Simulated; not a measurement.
# Cs2Cd2Br6, r2SCAN0: a self-consistent calculation at fixed positions

Program: an electronic-structure code (development build), plane waves with its own PAW datasets. The cell matches entry 4312887 of the Crystallography Open Database, at 1.023 times its volume per atom.

## Input

Lengths are in Å, energies in eV and positions fractional. Keys for the starting density, mixing and convergence are left out.

```yaml
crystal:
  lattice:
    - [3.893881, 6.7444, 0.0]
    - [-3.893881, 6.7444, 0.0]
    - [0.0, 0.0, 6.79405]
  atoms:
    - { symbol: Cs, position: [0.3333, 0.3334, 0.6336] }
    - { symbol: Cs, position: [0.6666, 0.6667, 0.1336] }
    - { symbol: Cd, position: [0.0, 0.0, 0.3784] }
    - { symbol: Cd, position: [0.0, 0.0, 0.8784] }
    - { symbol: Br, position: [0.33195, 0.83402, 0.6321] }
    - { symbol: Br, position: [0.16598, 0.16597, 0.1321] }
    - { symbol: Br, position: [0.83403, 0.33195, 0.6321] }
    - { symbol: Br, position: [0.66805, 0.16598, 0.1321] }
    - { symbol: Br, position: [0.83402, 0.83403, 0.6321] }
    - { symbol: Br, position: [0.16597, 0.66805, 0.1321] }
kpoints:
  mp_grid: { grid: [2, 2, 2], shift: [0, 0, 0] }
magnetization:
  spin_polarized: false
scf:
  occupations: { method: cold, width: 0.0102 }
hamiltonian:
  pseudopotentials: { kind: paw }
  xc: r2scan0
basis:
  ecutwfc: 500
```

## Result

The hybrid ran on the mesh above. Its free energy and density were then corrected to a 3×3×3 mesh, by adding the change that an r2SCAN run showed between the two meshes.

- Free energy: -44677.4339 eV per cell, -4467.7434 eV per atom (its zero depends on the PAW datasets)
- Valence electrons: 100
- k-points at the start of the run: 6
- Spin: not polarised

Electrons near each atom are the smooth valence density's integral over a sphere (radii in Å: Cs 1.40, Cd 1.40, Br 1.40). The spheres may overlap, only waves up to 11 Å⁻¹ are summed, and the values aren't ionic charges.

| Atom | Electrons |
|---|---|
| Cs 1 | 6.67 |
| Cs 2 | 6.67 |
| Cd 3 | 18.52 |
| Cd 4 | 18.52 |
| Br 5 | 6.11 |
| Br 6 | 6.11 |
| Br 7 | 6.11 |
| Br 8 | 6.11 |
| Br 9 | 6.11 |
| Br 10 | 6.11 |

Long-wave Fourier components of the smooth valence density, as the integral over the cell of the density times exp(-iG·r), in electrons:

| h k l | d, Å | Re | Im |
|---|---|---|---|
| 1 1 0 | 6.744 | 35.5 | 0.00 |
| 0 1 0 | 6.744 | 35.5 | 0.00 |
| 1 0 0 | 6.744 | 35.5 | 0.00 |
| 1 1 1 | 4.787 | -0.78 | -0.60 |
| 1 1 -1 | 4.787 | 0.78 | -0.60 |
| 0 1 1 | 4.787 | 0.79 | 0.59 |
| 0 1 -1 | 4.787 | -0.78 | 0.60 |
| 1 0 1 | 4.787 | 0.78 | 0.60 |
| 1 0 -1 | 4.787 | -0.79 | 0.59 |
| 1 2 0 | 3.894 | 31.3 | 0.00 |
| 2 1 0 | 3.894 | 31.3 | 0.00 |
| 1 -1 0 | 3.894 | 31.3 | 0.01 |
| 0 0 2 | 3.397 | -1.49 | 0.10 |
| 2 2 0 | 3.372 | 14.6 | 0.00 |

This state isn't known to be the ground state.
